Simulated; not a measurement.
# Th8Mg16, r2SCAN: a self-consistent calculation at fixed positions

Program: an electronic-structure code (development build), plane waves with its own PAW datasets. The cell is strained, with displaced atoms. It was generated, and needn't be a real material.

## Input

Lengths are in Å, energies in eV and positions fractional. Keys for the starting density, mixing and convergence are left out.

```yaml
crystal:
  lattice:
    - [-4.338473, 8.744368, 4.407119]
    - [4.184071, -4.432351, 8.78017]
    - [4.217464, 4.342492, -0.061626]
  atoms:
    - { symbol: Th, position: [0.004763, 0.993343, 0.007785] }
    - { symbol: Th, position: [0.01544, 0.496692, 0.491768] }
    - { symbol: Th, position: [0.505485, 0.750694, 0.785889] }
    - { symbol: Th, position: [0.507964, 0.246529, 0.250468] }
    - { symbol: Th, position: [0.120217, 0.199544, 0.454418] }
    - { symbol: Th, position: [0.135695, 0.698464, 0.963941] }
    - { symbol: Th, position: [0.633039, 0.949916, 0.174836] }
    - { symbol: Th, position: [0.625108, 0.442342, 0.687645] }
    - { symbol: Mg, position: [0.30643, 0.477785, 0.101178] }
    - { symbol: Mg, position: [0.313422, 0.961108, 0.603567] }
    - { symbol: Mg, position: [0.798357, 0.218338, 0.842464] }
    - { symbol: Mg, position: [0.808797, 0.732781, 0.342665] }
    - { symbol: Mg, position: [0.051818, 0.33746, 0.98099] }
    - { symbol: Mg, position: [0.067959, 0.834375, 0.439547] }
    - { symbol: Mg, position: [0.560997, 0.596107, 0.226577] }
    - { symbol: Mg, position: [0.556361, 0.118566, 0.735173] }
    - { symbol: Mg, position: [0.311964, 0.477732, 0.592428] }
    - { symbol: Mg, position: [0.320778, 0.968643, 0.127078] }
    - { symbol: Mg, position: [0.808742, 0.215487, 0.360461] }
    - { symbol: Mg, position: [0.809571, 0.714726, 0.855616] }
    - { symbol: Mg, position: [0.305483, 0.718246, 0.333604] }
    - { symbol: Mg, position: [0.311261, 0.223294, 0.845274] }
    - { symbol: Mg, position: [0.807021, 0.960002, 0.588903] }
    - { symbol: Mg, position: [0.804397, 0.461247, 0.076528] }
kpoints:
  mp_grid: { grid: [2, 2, 3], shift: [0.0, 0.0, 0.0] }
magnetization:
  spin_polarized: false
scf:
  occupations: { method: fermi_dirac }
  lower_state_search: "off"
hamiltonian:
  pseudopotentials: { kind: paw }
  xc: r2scan
basis:
  ecutwfc: 500
```

## Result

- Free energy: -136778.0328 eV per cell, -5699.0847 eV per atom (its zero depends on the PAW datasets)
- Energy extrapolated to zero smearing: -136777.6566 eV per cell
- Valence electrons: 256
- k-points at the start of the run: 8
- Spin: not polarised

Electrons near each atom are the smooth valence density's integral over a sphere (radii in Å: Th 1.40, Mg 1.40). The spheres may overlap, only waves up to 11 Å⁻¹ are summed, and the values aren't ionic charges.

| Atom | Electrons |
|---|---|
| Th 1 | 8.43 |
| Th 2 | 8.44 |
| Th 3 | 8.44 |
| Th 4 | 8.45 |
| Th 5 | 8.43 |
| Th 6 | 8.47 |
| Th 7 | 8.45 |
| Th 8 | 8.43 |
| Mg 9 | 8.97 |
| Mg 10 | 8.92 |
| Mg 11 | 8.98 |
| Mg 12 | 8.95 |
| Mg 13 | 8.94 |
| Mg 14 | 8.98 |
| Mg 15 | 8.94 |
| Mg 16 | 8.98 |
| Mg 17 | 8.93 |
| Mg 18 | 8.97 |
| Mg 19 | 8.95 |
| Mg 20 | 8.93 |
| Mg 21 | 9.01 |
| Mg 22 | 8.92 |
| Mg 23 | 8.95 |
| Mg 24 | 8.93 |

Long-wave Fourier components of the smooth valence density, as its integral over the cell times exp(-iG·r), in electrons:

| h k l | d, Å | Re | Im |
|---|---|---|---|
| 0 1 0 | 10.551 | -0.42 | 0.43 |
| 1 0 0 | 10.094 | -1.85 | 0.25 |
| 1 -1 0 | 7.941 | -3.31 | 1.04 |
| 1 1 0 | 6.783 | 3.48 | 3.12 |
| 1 0 1 | 5.815 | -6.00 | -1.15 |
| 0 0 1 | 5.776 | 3.29 | -4.48 |
| 0 2 0 | 5.276 | -5.63 | 1.35 |
| 1 -1 1 | 5.262 | -0.13 | 0.98 |
| 0 1 1 | 5.099 | 5.80 | 0.00 |
| 2 0 0 | 5.047 | -21.7 | 12.1 |
| 0 1 -1 | 5.034 | -20.8 | -12.5 |
| 1 -2 0 | 5.008 | -17.1 | -23.9 |
| 1 1 1 | 4.939 | -13.6 | -20.7 |
| 2 -1 0 | 4.858 | 1.91 | 6.37 |

This state isn't known to be the ground state.
